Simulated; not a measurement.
# Cu4As4Se4, a composed functional: a self-consistent calculation at fixed positions

Program: an electronic-structure code (development build), plane waves with its own PAW datasets. The cell is a known structure type with other elements put in, at an estimated volume. It was generated, and needn't be a real material.

## Input

Lengths are in Å, energies in eV and positions fractional. Keys for the starting density, mixing and convergence are left out.

```yaml
crystal:
  lattice:
    - [6.0353057, 0.0, 0.0]
    - [0.0, 6.0353057, 0.0]
    - [0.0, 0.0, 6.0353057]
  atoms:
    - { symbol: Cu, position: [0.9939, 0.9939, 0.9939] }
    - { symbol: Cu, position: [0.5061, 0.0061, 0.4939] }
    - { symbol: Cu, position: [0.4939, 0.5061, 0.0061] }
    - { symbol: Cu, position: [0.0061, 0.4939, 0.5061] }
    - { symbol: As, position: [0.61403, 0.61403, 0.61403] }
    - { symbol: As, position: [0.88597, 0.38597, 0.11403] }
    - { symbol: As, position: [0.11403, 0.88597, 0.38597] }
    - { symbol: As, position: [0.38597, 0.11403, 0.88597] }
    - { symbol: Se, position: [0.3838, 0.3838, 0.3838] }
    - { symbol: Se, position: [0.1162, 0.6162, 0.8838] }
    - { symbol: Se, position: [0.8838, 0.1162, 0.6162] }
    - { symbol: Se, position: [0.6162, 0.8838, 0.1162] }
kpoints:
  mp_grid: { grid: [3, 3, 3], shift: [0.5, 0.5, 0.5] }
magnetization:
  spin_polarized: false
scf:
  occupations: { method: fermi_dirac }
  lower_state_search: "off"
hamiltonian:
  pseudopotentials: { kind: paw }
  xc: { exchange: rpbe, correlation: vwn5 }
basis:
  ecutwfc: 420
```

## Result

- Free energy: -68301.0582 eV per cell, -5691.7549 eV per atom (its zero depends on the PAW datasets)
- Energy extrapolated to zero smearing: -68300.9699 eV per cell
- Valence electrons: 200
- k-points at the start of the run: 4
- Spin: not polarised

Electrons near each atom are the smooth valence density's integral over a sphere (radii in Å: Cu 1.40, As 1.40, Se 1.40). The spheres may overlap, only waves up to 11 Å⁻¹ are summed, and the values aren't ionic charges.

| Atom | Electrons |
|---|---|
| Cu 1 | 18.71 |
| Cu 2 | 18.71 |
| Cu 3 | 18.71 |
| Cu 4 | 18.71 |
| As 5 | 14.04 |
| As 6 | 14.04 |
| As 7 | 14.04 |
| As 8 | 14.04 |
| Se 9 | 15.21 |
| Se 10 | 15.21 |
| Se 11 | 15.21 |
| Se 12 | 15.21 |

Long-wave Fourier components of the smooth valence density, as the integral over the cell of the density times exp(-iG·r), in electrons:

| h k l | d, Å | Re | Im |
|---|---|---|---|
| 0 1 1 | 4.268 | 0.00 | 4.47 |
| 0 1 -1 | 4.268 | 0.00 | 4.47 |
| 1 0 1 | 4.268 | 0.00 | 4.47 |
| 1 0 -1 | 4.268 | 0.00 | -4.47 |
| 1 1 0 | 4.268 | 0.00 | 4.47 |
| 1 -1 0 | 4.268 | 0.00 | 4.47 |
| 1 1 1 | 3.485 | 23.4 | 1.67 |
| 1 1 -1 | 3.485 | 23.4 | -1.67 |
| 1 -1 1 | 3.485 | 23.4 | -1.67 |
| 1 -1 -1 | 3.485 | 23.4 | 1.67 |
| 0 0 2 | 3.018 | 68.7 | 0.00 |
| 0 2 0 | 3.018 | 68.7 | 0.00 |
| 2 0 0 | 3.018 | 68.7 | 0.00 |
| 0 1 2 | 2.699 | 0.00 | 1.94 |

This state isn't known to be the ground state.
